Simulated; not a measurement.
# Ag2K4F8, r2SCAN: a self-consistent calculation at fixed positions

Program: an electronic-structure code (development build), plane waves with its own PAW datasets. The cell is strained, with displaced atoms. It was generated, and needn't be a real material.

## Input

Lengths are in Å, energies in eV and positions fractional. Keys for the starting density, mixing and convergence are left out.

```yaml
crystal:
  lattice:
    - [6.008211, -0.133519, 0.12884]
    - [3.140519, -6.472411, 0.026761]
    - [-0.134134, -0.038374, -6.389609]
  atoms:
    - { symbol: Ag, position: [0.498471, 0.008524, 0.501158] }
    - { symbol: Ag, position: [0.005042, 0.998658, 0.999385] }
    - { symbol: K, position: [0.143781, 0.715967, 0.475908] }
    - { symbol: K, position: [0.372223, 0.278701, 0.988978] }
    - { symbol: K, position: [0.85792, 0.285636, 0.516333] }
    - { symbol: K, position: [0.643879, 0.721799, 0.0193] }
    - { symbol: F, position: [0.658308, 0.670922, 0.427852] }
    - { symbol: F, position: [0.842566, 0.31567, 0.923109] }
    - { symbol: F, position: [0.329553, 0.318194, 0.567824] }
    - { symbol: F, position: [0.165815, 0.669792, 0.069873] }
    - { symbol: F, position: [0.272695, 0.953636, 0.746681] }
    - { symbol: F, position: [0.214902, 0.060922, 0.250853] }
    - { symbol: F, position: [0.726582, 0.05276, 0.246124] }
    - { symbol: F, position: [0.77242, 0.944421, 0.752367] }
kpoints:
  mp_grid: { grid: [4, 3, 3], shift: [0.0, 0.0, 0.0] }
magnetization:
  spin_polarized: false
scf:
  occupations: { method: tetrahedron }
  lower_state_search: "off"
hamiltonian:
  pseudopotentials: { kind: paw }
  xc: r2scan
basis:
  ecutwfc: 500
```

## Result

- Free energy: -27864.2809 eV per cell, -1990.3058 eV per atom (its zero depends on the PAW datasets)
- Valence electrons: 130
- k-points at the start of the run: 19
- Spin: not polarised

Electrons near each atom are the smooth valence density's integral over a sphere (radii in Å: Ag 1.40, K 1.40, F 0.96). The spheres may overlap, only waves up to 11 Å⁻¹ are summed, and the values aren't ionic charges.

| Atom | Electrons |
|---|---|
| Ag 1 | 18.01 |
| Ag 2 | 18.00 |
| K 3 | 7.83 |
| K 4 | 7.84 |
| K 5 | 7.85 |
| K 6 | 7.83 |
| F 7 | 6.69 |
| F 8 | 6.70 |
| F 9 | 6.71 |
| F 10 | 6.69 |
| F 11 | 6.70 |
| F 12 | 6.70 |
| F 13 | 6.70 |
| F 14 | 6.70 |

Long-wave Fourier components of the smooth valence density, as the integral over the cell of the density times exp(-iG·r), in electrons:

| h k l | d, Å | Re | Im |
|---|---|---|---|
| 0 1 0 | 6.401 | 41.5 | -1.68 |
| 0 0 1 | 6.385 | 0.01 | -0.48 |
| 1 1 0 | 5.527 | -0.29 | 0.21 |
| 1 0 0 | 5.343 | 0.18 | -0.58 |
| 0 1 1 | 4.551 | 5.17 | 1.84 |
| 0 1 -1 | 4.491 | -3.73 | 0.21 |
| 1 1 -1 | 4.250 | 25.7 | 1.13 |
| 1 0 -1 | 4.189 | 25.9 | 0.49 |
| 1 1 1 | 4.111 | 26.8 | 0.07 |
| 1 0 1 | 4.012 | 24.9 | 0.47 |
| 1 2 0 | 3.552 | -0.92 | 1.01 |
| 1 -1 0 | 3.407 | 0.49 | -0.74 |
| 0 2 0 | 3.200 | 10.3 | -2.83 |
| 0 0 2 | 3.192 | 38.3 | 0.10 |

This state isn't known to be the ground state.
